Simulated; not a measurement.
# SmH2Ni2Ga2Be4, PBE: a self-consistent calculation at fixed positions

Program: an electronic-structure code (development build), plane waves with its own PAW datasets. The cell is a stack of two films. It was generated, and needn't be a real material.

## Input

Lengths are in Å, energies in eV and positions fractional. Keys for the starting density, mixing and convergence are left out.

```yaml
crystal:
  lattice:
    - [3.809653, 0.030835, -0.054677]
    - [1.878122, -3.488425, -0.110467]
    - [-0.139359, 0.244651, 10.012809]
  atoms:
    - { symbol: Sm, position: [0.181508, 0.662805, 0.15963] }
    - { symbol: H, position: [0.542735, 0.951548, 0.242676] }
    - { symbol: H, position: [0.83225, 0.255797, 0.067407] }
    - { symbol: Ni, position: [0.806961, 0.415035, 0.350348] }
    - { symbol: Ni, position: [0.12598, 0.701873, 0.694652] }
    - { symbol: Ga, position: [0.506575, 0.029008, 0.507404] }
    - { symbol: Ga, position: [0.803618, 0.410075, 0.876415] }
    - { symbol: Be, position: [0.839623, 0.355439, 0.608137] }
    - { symbol: Be, position: [0.152116, 0.749116, 0.936516] }
    - { symbol: Be, position: [0.126313, 0.719141, 0.436108] }
    - { symbol: Be, position: [0.492103, 0.084631, 0.780841] }
kpoints:
  mp_grid: { grid: [5, 5, 2], shift: [0.5, 0.0, 0.5] }
magnetization:
  spin_polarized: false
scf:
  occupations: { method: fermi_dirac }
  lower_state_search: "off"
hamiltonian:
  pseudopotentials: { kind: paw }
  xc: pbe
basis:
  ecutwfc: 420
```

## Result

- Free energy: -27886.5719 eV per cell, -2535.1429 eV per atom (its zero depends on the PAW datasets)
- Energy extrapolated to zero smearing: -27886.1765 eV per cell
- Valence electrons: 88
- k-points at the start of the run: 25
- Spin: not polarised

Electrons near each atom are the smooth valence density's integral over a sphere (radii in Å: Sm 1.40, H 0.66, Ni 1.38, Ga 1.40, Be 1.31). The spheres may overlap, only waves up to 11 Å⁻¹ are summed, and the values aren't ionic charges.

| Atom | Electrons |
|---|---|
| Sm 1 | 13.85 |
| H 2 | 0.61 |
| H 3 | 0.62 |
| Ni 4 | 17.55 |
| Ni 5 | 17.65 |
| Ga 6 | 12.19 |
| Ga 7 | 12.24 |
| Be 8 | 1.89 |
| Be 9 | 2.13 |
| Be 10 | 2.06 |
| Be 11 | 1.86 |

Long-wave Fourier components of the smooth valence density, as its integral over the cell times exp(-iG·r), in electrons:

| h k l | d, Å | Re | Im |
|---|---|---|---|
| 0 0 1 | 10.001 | -11.9 | 0.54 |
| 0 0 2 | 5.000 | -10.6 | 4.30 |
| 0 1 0 | 3.500 | -20.0 | 8.09 |
| 1 0 0 | 3.369 | 13.0 | 4.27 |
| 0 1 -1 | 3.355 | -1.12 | -2.69 |
| 0 0 3 | 3.334 | 0.44 | -4.55 |
| 1 1 0 | 3.322 | 7.80 | -0.41 |
| 0 1 1 | 3.255 | -16.0 | 6.18 |
| 1 1 -1 | 3.199 | 20.3 | -1.61 |
| 1 0 -1 | 3.195 | 0.28 | -6.77 |
| 1 0 1 | 3.191 | 14.1 | 1.11 |
| 1 1 1 | 3.108 | -0.12 | 0.58 |
| 0 1 -2 | 2.935 | -8.50 | 0.35 |
| 1 1 -2 | 2.831 | -47.4 | -2.73 |

This state isn't known to be the ground state.
